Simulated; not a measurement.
# ScCu, PBE: a self-consistent calculation at fixed positions

Program: an electronic-structure code (development build), plane waves with its own PAW datasets. The cell is strained, with displaced atoms. It was generated, and needn't be a real material.

## Input

Lengths are in Å, energies in eV and positions fractional. Keys for the starting density, mixing and convergence are left out.

```yaml
crystal:
  lattice:
    - [3.32388, -0.002688, 0.005499]
    - [-0.002688, 3.249381, 0.048129]
    - [0.005499, 0.048129, 3.311393]
  atoms:
    - { symbol: Sc, position: [0.499403, 0.527278, 0.533038] }
    - { symbol: Cu, position: [0.911112, 0.009344, 0.982632] }
kpoints:
  mp_grid: { grid: [5, 6, 5], shift: [0.5, 0.5, 0.0] }
magnetization:
  spin_polarized: false
scf:
  occupations: { method: fermi_dirac }
  lower_state_search: "off"
hamiltonian:
  pseudopotentials: { kind: paw }
  xc: pbe
basis:
  ecutwfc: 420
```

## Result

- Free energy: -8761.3900 eV per cell, -4380.6950 eV per atom (its zero depends on the PAW datasets)
- Energy extrapolated to zero smearing: -8761.3645 eV per cell
- Valence electrons: 30
- k-points at the start of the run: 75
- Spin: not polarised

Electrons near each atom are the smooth valence density's integral over a sphere (radii in Å: Sc 1.40, Cu 1.40). The spheres may overlap, only waves up to 11 Å⁻¹ are summed, and the values aren't ionic charges.

| Atom | Electrons |
|---|---|
| Sc 1 | 9.56 |
| Cu 2 | 18.51 |

Long-wave Fourier components of the smooth valence density, as its integral over the cell times exp(-iG·r), in electrons:

| h k l | d, Å | Re | Im |
|---|---|---|---|
| 1 0 0 | 3.324 | 6.07 | 8.08 |
| 0 0 1 | 3.310 | 8.45 | 3.08 |
| 0 1 0 | 3.248 | 8.46 | 0.27 |
| 0 1 1 | 2.353 | 17.3 | -1.19 |
| 1 0 1 | 2.349 | 14.8 | 6.87 |
| 1 0 -1 | 2.342 | 16.2 | 6.54 |
| 1 -1 0 | 2.325 | 15.1 | 8.16 |
| 1 1 0 | 2.321 | 15.9 | 5.23 |
| 0 1 -1 | 2.285 | 17.1 | -1.91 |
| 1 1 1 | 1.922 | 5.29 | 7.67 |
| 1 -1 -1 | 1.920 | 5.91 | 3.85 |
| 1 -1 1 | 1.886 | 4.23 | 7.25 |
| 1 1 -1 | 1.880 | 6.13 | 3.92 |
| 2 0 0 | 1.662 | 7.17 | 8.65 |

This state isn't known to be the ground state.
